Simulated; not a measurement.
# CuLi2O2, PBE with spin-orbit coupling: a self-consistent calculation at fixed positions

Program: an electronic-structure code (development build), plane waves with its own PAW datasets. The cell is a known structure type with other elements put in, at an estimated volume. It was generated, and needn't be a real material.

## Input

Lengths are in Å, energies in eV and positions fractional. Keys for the starting density, mixing and convergence are left out.

```yaml
crystal:
  lattice:
    - [0.0, 2.937577, 0.0]
    - [3.692954, 0.0, 0.0]
    - [1.846477, 1.468789, -4.618168]
  atoms:
    - { symbol: Cu, position: [0.0, 0.0, 0.0], spin: 1, spin_axis: [0.35605, 0.28322, -0.89051] }
    - { symbol: Li, position: [0.265, 0.265, 0.47] }
    - { symbol: Li, position: [0.735, 0.735, 0.53] }
    - { symbol: O, position: [0.643, 0.143, 0.714] }
    - { symbol: O, position: [0.357, 0.857, 0.286] }
kpoints:
  mp_grid: { grid: [6, 5, 4], shift: [0.0, 0.5, 0.5] }
magnetization:
  noncollinear: true
  spin_orbit: true
scf:
  occupations: { method: fermi_dirac }
hamiltonian:
  pseudopotentials: { kind: paw_fr }
  xc: pbe
basis:
  ecutwfc: 420
```

## Result

- Free energy: -8171.5618 eV per cell, -1634.3124 eV per atom (its zero depends on the PAW datasets)
- Energy extrapolated to zero smearing: -8171.5567 eV per cell
- Valence electrons: 37
- k-points at the start of the run: 60
- Spin: spinor wavefunctions
- Total spin moment of the cell: about (0.1, 0.3, -0.9) μB

Electrons near each atom are the smooth valence density's integral over a sphere (radii in Å: Cu 1.40, Li 1.40, O 0.95). The spheres may overlap, only waves up to 11 Å⁻¹ are summed, and the values aren't ionic charges. The spin moments are the program's own, under a smooth weight round each atom that overlaps its neighbours', so an atom can show some of a neighbour's spin and they needn't add up to the total.

| Atom | Electrons | Spin moment (x, y, z), μB |
|---|---|---|
| Cu 1 | 18.96 | 0.04, 0.17, -0.56 |
| Li 2 | 4.10 | 0.00, 0.01, -0.05 |
| Li 3 | 4.10 | 0.00, 0.01, -0.05 |
| O 4 | 5.70 | 0.02, 0.07, -0.23 |
| O 5 | 5.70 | 0.02, 0.07, -0.23 |

Long-wave Fourier components of the smooth valence density, as its integral over the cell times exp(-iG·r), in electrons:

| h k l | d, Å | Re | Im |
|---|---|---|---|
| 0 0 1 | 4.618 | 9.62 | 0.00 |
| 0 1 0 | 3.429 | 20.9 | 0.00 |
| 0 1 1 | 3.429 | 20.9 | 0.00 |
| 1 0 1 | 2.799 | 8.27 | 0.00 |
| 1 0 0 | 2.799 | 8.27 | 0.00 |
| 0 1 2 | 2.365 | 6.93 | 0.00 |
| 0 1 -1 | 2.365 | 6.93 | 0.00 |
| 0 0 2 | 2.309 | 9.19 | 0.00 |
| 1 1 1 | 2.299 | 8.66 | 0.00 |
| 1 -1 0 | 2.299 | 8.66 | 0.00 |
| 1 0 2 | 2.125 | 18.8 | 0.00 |
| 1 0 -1 | 2.125 | 18.8 | 0.00 |
| 1 1 2 | 2.058 | 10.1 | 0.00 |
| 1 -1 1 | 2.058 | 10.1 | 0.00 |

This state isn't known to be the ground state.
